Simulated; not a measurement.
# Ca3NAs, PBE: a self-consistent calculation at fixed positions

Program: an electronic-structure code (development build), plane waves with its own PAW datasets. The cell is a known structure type with other elements put in, at an estimated volume. It was generated, and needn't be a real material.

## Input

Lengths are in Å, energies in eV and positions fractional. Keys for the starting density, mixing and convergence are left out.

```yaml
crystal:
  lattice:
    - [4.843771, 0.0, 0.0]
    - [0.0, 4.843771, 0.0]
    - [0.0, 0.0, 4.843771]
  atoms:
    - { symbol: Ca, position: [0.0, 0.5, 0.5] }
    - { symbol: Ca, position: [0.5, 0.0, 0.5] }
    - { symbol: Ca, position: [0.5, 0.5, 0.0] }
    - { symbol: "N", position: [0.5, 0.5, 0.5] }
    - { symbol: As, position: [0.0, 0.0, 0.0] }
kpoints:
  mp_grid: { grid: [4, 4, 4], shift: [0.0, 0.0, 0.0] }
magnetization:
  spin_polarized: false
scf:
  occupations: { method: gaussian, width: 0.0174 }
  lower_state_search: "off"
hamiltonian:
  pseudopotentials: { kind: paw }
  xc: pbe
basis:
  ecutwfc: 420
```

## Result

- Free energy: -10696.1002 eV per cell, -2139.2200 eV per atom (its zero depends on the PAW datasets)
- Energy extrapolated to zero smearing: -10696.1002 eV per cell
- Valence electrons: 50
- k-points at the start of the run: 10
- Spin: not polarised

Electrons near each atom are the smooth valence density's integral over a sphere (radii in Å: Ca 1.40, N 1.02, As 1.40). The spheres may overlap, only waves up to 11 Å⁻¹ are summed, and the values aren't ionic charges.

| Atom | Electrons |
|---|---|
| Ca 1 | 8.52 |
| Ca 2 | 8.52 |
| Ca 3 | 8.52 |
| N 4 | 4.77 |
| As 5 | 13.94 |

Long-wave Fourier components of the smooth valence density, as its integral over the cell times exp(-iG·r), in electrons:

| h k l | d, Å | Re | Im |
|---|---|---|---|
| 0 0 1 | 4.844 | 0.56 | 0.00 |
| 0 1 0 | 4.844 | 0.56 | 0.00 |
| 1 0 0 | 4.844 | 0.56 | 0.00 |
| 0 1 1 | 3.425 | 8.78 | 0.00 |
| 0 1 -1 | 3.425 | 8.78 | 0.00 |
| 1 0 1 | 3.425 | 8.78 | 0.00 |
| 1 0 -1 | 3.425 | 8.78 | 0.00 |
| 1 1 0 | 3.425 | 8.78 | 0.00 |
| 1 -1 0 | 3.425 | 8.78 | 0.00 |
| 1 1 1 | 2.797 | 22.1 | 0.00 |
| 1 1 -1 | 2.797 | 22.1 | 0.00 |
| 1 -1 1 | 2.797 | 22.1 | 0.00 |
| 1 -1 -1 | 2.797 | 22.1 | 0.00 |
| 0 0 2 | 2.422 | 25.0 | 0.00 |

This state isn't known to be the ground state.
